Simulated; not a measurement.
# CsZn4As3YSi2Pt2, r2SCAN: a self-consistent calculation at fixed positions

Program: an electronic-structure code (development build), plane waves with its own PAW datasets. The cell is a stack of two films. It was generated, and needn't be a real material.

## Input

Lengths are in Å, energies in eV and positions fractional. Keys for the starting density, mixing and convergence are left out.

```yaml
crystal:
  lattice:
    - [4.314941, -0.006607, 0.047201]
    - [0.006607, -4.281201, 0.059615]
    - [0.177934, -0.22473, 16.295143]
  atoms:
    - { symbol: Cs, position: [0.287774, 0.216816, 0.389522] }
    - { symbol: Zn, position: [0.797499, 0.288688, 0.154572] }
    - { symbol: Zn, position: [0.294086, 0.80332, 0.138624] }
    - { symbol: Zn, position: [0.788942, 0.298155, 0.618524] }
    - { symbol: Zn, position: [0.287084, 0.770304, 0.617317] }
    - { symbol: As, position: [0.849315, 0.783318, 0.241085] }
    - { symbol: As, position: [0.820709, 0.751322, 0.52327] }
    - { symbol: As, position: [0.295768, 0.30432, 0.068996] }
    - { symbol: "Y", position: [0.246696, 0.475194, 0.799495] }
    - { symbol: Si, position: [0.745932, 0.983775, 0.865025] }
    - { symbol: Si, position: [0.739181, 0.000436, 0.720661] }
    - { symbol: Pt, position: [0.701619, 0.495997, 0.958607] }
    - { symbol: Pt, position: [0.211015, 0.004222, 0.970232] }
kpoints:
  mp_grid: { grid: [4, 4, 2], shift: [0.5, 0.5, 0.5] }
magnetization:
  spin_polarized: false
scf:
  occupations: { method: methfessel_paxton, width: 0.1127 }
  lower_state_search: "off"
hamiltonian:
  pseudopotentials: { kind: paw }
  xc: r2scan
basis:
  ecutwfc: 500
```

## Result

- Free energy: -63796.1856 eV per cell, -4907.3989 eV per atom (its zero depends on the PAW datasets)
- Energy extrapolated to zero smearing: -63796.1838 eV per cell
- Valence electrons: 157
- k-points at the start of the run: 16
- Spin: not polarised

Electrons near each atom are the smooth valence density's integral over a sphere (radii in Å: Cs 1.40, Zn 1.40, As 1.40, Y 1.40, Si 1.40, Pt 1.40). The spheres may overlap, only waves up to 11 Å⁻¹ are summed, and the values aren't ionic charges.

| Atom | Electrons |
|---|---|
| Cs 1 | 6.69 |
| Zn 2 | 11.24 |
| Zn 3 | 11.33 |
| Zn 4 | 11.46 |
| Zn 5 | 11.10 |
| As 6 | 14.04 |
| As 7 | 14.02 |
| As 8 | 14.79 |
| Y 9 | 8.68 |
| Si 10 | 3.34 |
| Si 11 | 3.50 |
| Pt 12 | 16.88 |
| Pt 13 | 17.15 |

Long-wave Fourier components of the smooth valence density, as its integral over the cell times exp(-iG·r), in electrons:

| h k l | d, Å | Re | Im |
|---|---|---|---|
| 0 0 1 | 16.288 | 29.4 | -2.55 |
| 0 0 2 | 8.144 | 24.6 | -31.0 |
| 0 0 3 | 5.429 | 2.19 | 22.9 |
| 1 0 0 | 4.314 | 7.25 | 1.29 |
| 0 1 0 | 4.280 | -4.00 | 6.31 |
| 1 0 1 | 4.193 | -4.76 | -24.2 |
| 0 1 1 | 4.168 | -0.98 | -25.6 |
| 1 0 -1 | 4.148 | -10.8 | -14.4 |
| 0 1 -1 | 4.112 | -5.68 | -11.3 |
| 0 0 4 | 4.072 | -1.41 | 7.76 |
| 1 0 2 | 3.847 | -4.83 | -8.40 |
| 0 1 2 | 3.833 | 1.56 | -6.02 |
| 1 0 -2 | 3.778 | -5.62 | -5.14 |
| 0 1 -2 | 3.746 | -2.10 | -5.51 |

This state isn't known to be the ground state.
